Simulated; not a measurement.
# SnS2, r2SCAN: a self-consistent calculation at fixed positions

Program: an electronic-structure code (development build), plane waves with its own PAW datasets. The cell matches entry 1011330 of the Crystallography Open Database, at 1.017 times its volume per atom.

## Input

Lengths are in Å, energies in eV and positions fractional. Keys for the starting density, mixing and convergence are left out.

```yaml
crystal:
  lattice:
    - [3.64031771, 0.0, 0.0]
    - [-1.82015886, 3.15260565, 0.0]
    - [0.0, 0.0, 5.88283388]
  atoms:
    - { symbol: Sn, position: [0.0, 0.0, 0.0] }
    - { symbol: S, position: [0.3333, 0.6667, 0.25] }
    - { symbol: S, position: [0.6667, 0.3333, 0.75] }
kpoints:
  mp_grid: { grid: [6, 6, 3], shift: [0.0, 0.0, 0.0] }
magnetization:
  spin_polarized: false
scf:
  occupations: { method: gaussian, width: 0.0935 }
  lower_state_search: "off"
hamiltonian:
  pseudopotentials: { kind: paw }
  xc: r2scan
basis:
  ecutwfc: 500
```

## Result

- Free energy: -7851.7121 eV per cell, -2617.2374 eV per atom (its zero depends on the PAW datasets)
- Energy extrapolated to zero smearing: -7851.7121 eV per cell
- Valence electrons: 26
- k-points at the start of the run: 34
- Spin: not polarised

Electrons near each atom are the smooth valence density's integral over a sphere (radii in Å: Sn 1.40, S 1.32). The spheres may overlap, only waves up to 11 Å⁻¹ are summed, and the values aren't ionic charges.

| Atom | Electrons |
|---|---|
| Sn 1 | 12.24 |
| S 2 | 5.34 |
| S 3 | 5.34 |

Long-wave Fourier components of the smooth valence density, as its integral over the cell times exp(-iG·r), in electrons:

| h k l | d, Å | Re | Im |
|---|---|---|---|
| 0 0 1 | 5.883 | 11.7 | 0.00 |
| 1 -1 0 | 3.153 | 5.54 | 0.00 |
| 0 1 0 | 3.153 | 5.55 | 0.00 |
| 1 0 0 | 3.153 | 5.55 | 0.00 |
| 0 0 2 | 2.941 | 2.98 | 0.00 |
| 1 -1 1 | 2.779 | 11.5 | 0.00 |
| 1 -1 -1 | 2.779 | 3.55 | 0.00 |
| 0 1 1 | 2.779 | 11.5 | 0.00 |
| 0 1 -1 | 2.779 | 3.55 | 0.00 |
| 1 0 1 | 2.779 | 3.55 | 0.00 |
| 1 0 -1 | 2.779 | 11.5 | 0.00 |
| 1 -1 2 | 2.151 | 6.99 | 0.00 |
| 1 -1 -2 | 2.151 | 6.71 | 0.00 |
| 0 1 2 | 2.151 | 6.99 | 0.00 |

This state isn't known to be the ground state.
